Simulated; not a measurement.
# H8Na2Ga2, PBE: a self-consistent calculation at fixed positions

Program: an electronic-structure code (development build), plane waves with its own PAW datasets. The cell is strained, with displaced atoms. It was generated, and needn't be a real material.

## Input

Lengths are in Å, energies in eV and positions fractional. Keys for the starting density, mixing and convergence are left out.

```yaml
crystal:
  lattice:
    - [3.446714, 3.279467, 0.004227]
    - [3.545245, -3.386642, 0.025448]
    - [-0.029767, 0.023153, -6.943437]
  atoms:
    - { symbol: H, position: [0.176416, 0.19658, 0.74524] }
    - { symbol: H, position: [0.828928, 0.796375, 0.242851] }
    - { symbol: H, position: [0.188055, 0.170111, 0.244906] }
    - { symbol: H, position: [0.802709, 0.813548, 0.748026] }
    - { symbol: H, position: [0.691697, 0.308107, 0.567528] }
    - { symbol: H, position: [0.301173, 0.672376, 0.063436] }
    - { symbol: H, position: [0.292566, 0.691249, 0.429295] }
    - { symbol: H, position: [0.701069, 0.292881, 0.931782] }
    - { symbol: Na, position: [0.355731, 0.649973, 0.756589] }
    - { symbol: Na, position: [0.631695, 0.352639, 0.249437] }
    - { symbol: Ga, position: [0.857908, 0.170172, 0.744396] }
    - { symbol: Ga, position: [0.143089, 0.844818, 0.253714] }
kpoints:
  mp_grid: { grid: [4, 4, 3], shift: [0.5, 0.0, 0.0] }
magnetization:
  spin_polarized: false
scf:
  occupations: { method: fermi_dirac }
  lower_state_search: "off"
hamiltonian:
  pseudopotentials: { kind: paw }
  xc: pbe
basis:
  ecutwfc: 420
```

## Result

- Free energy: -10666.7431 eV per cell, -888.8953 eV per atom (its zero depends on the PAW datasets)
- Energy extrapolated to zero smearing: -10666.7431 eV per cell
- Valence electrons: 52
- k-points at the start of the run: 24
- Spin: not polarised

Electrons near each atom are the smooth valence density's integral over a sphere (radii in Å: H 0.66, Na 1.40, Ga 1.40). The spheres may overlap, only waves up to 11 Å⁻¹ are summed, and the values aren't ionic charges.

| Atom | Electrons |
|---|---|
| H 1 | 0.70 |
| H 2 | 0.70 |
| H 3 | 0.67 |
| H 4 | 0.63 |
| H 5 | 0.69 |
| H 6 | 0.66 |
| H 7 | 0.69 |
| H 8 | 0.69 |
| Na 9 | 8.21 |
| Na 10 | 8.19 |
| Ga 11 | 12.47 |
| Ga 12 | 12.50 |

Long-wave Fourier components of the smooth valence density, as the integral over the cell of the density times exp(-iG·r), in electrons:

| h k l | d, Å | Re | Im |
|---|---|---|---|
| 0 0 1 | 6.943 | -0.25 | 0.01 |
| 0 1 0 | 4.897 | 2.38 | -0.43 |
| 1 0 0 | 4.752 | 4.13 | -0.44 |
| 0 1 -1 | 4.022 | -7.83 | 1.03 |
| 0 1 1 | 3.982 | 6.75 | -0.36 |
| 1 0 -1 | 3.924 | 5.85 | -0.67 |
| 1 0 1 | 3.919 | -6.98 | 0.10 |
| 1 1 0 | 3.495 | 34.3 | -0.36 |
| 0 0 2 | 3.472 | -34.4 | 0.16 |
| 1 -1 0 | 3.332 | -8.96 | -0.43 |
| 1 1 -1 | 3.132 | -3.51 | 0.29 |
| 1 1 1 | 3.111 | 3.06 | -0.05 |
| 1 -1 1 | 3.011 | -29.5 | -1.06 |
| 1 -1 -1 | 2.997 | 29.7 | 1.71 |

This state isn't known to be the ground state.
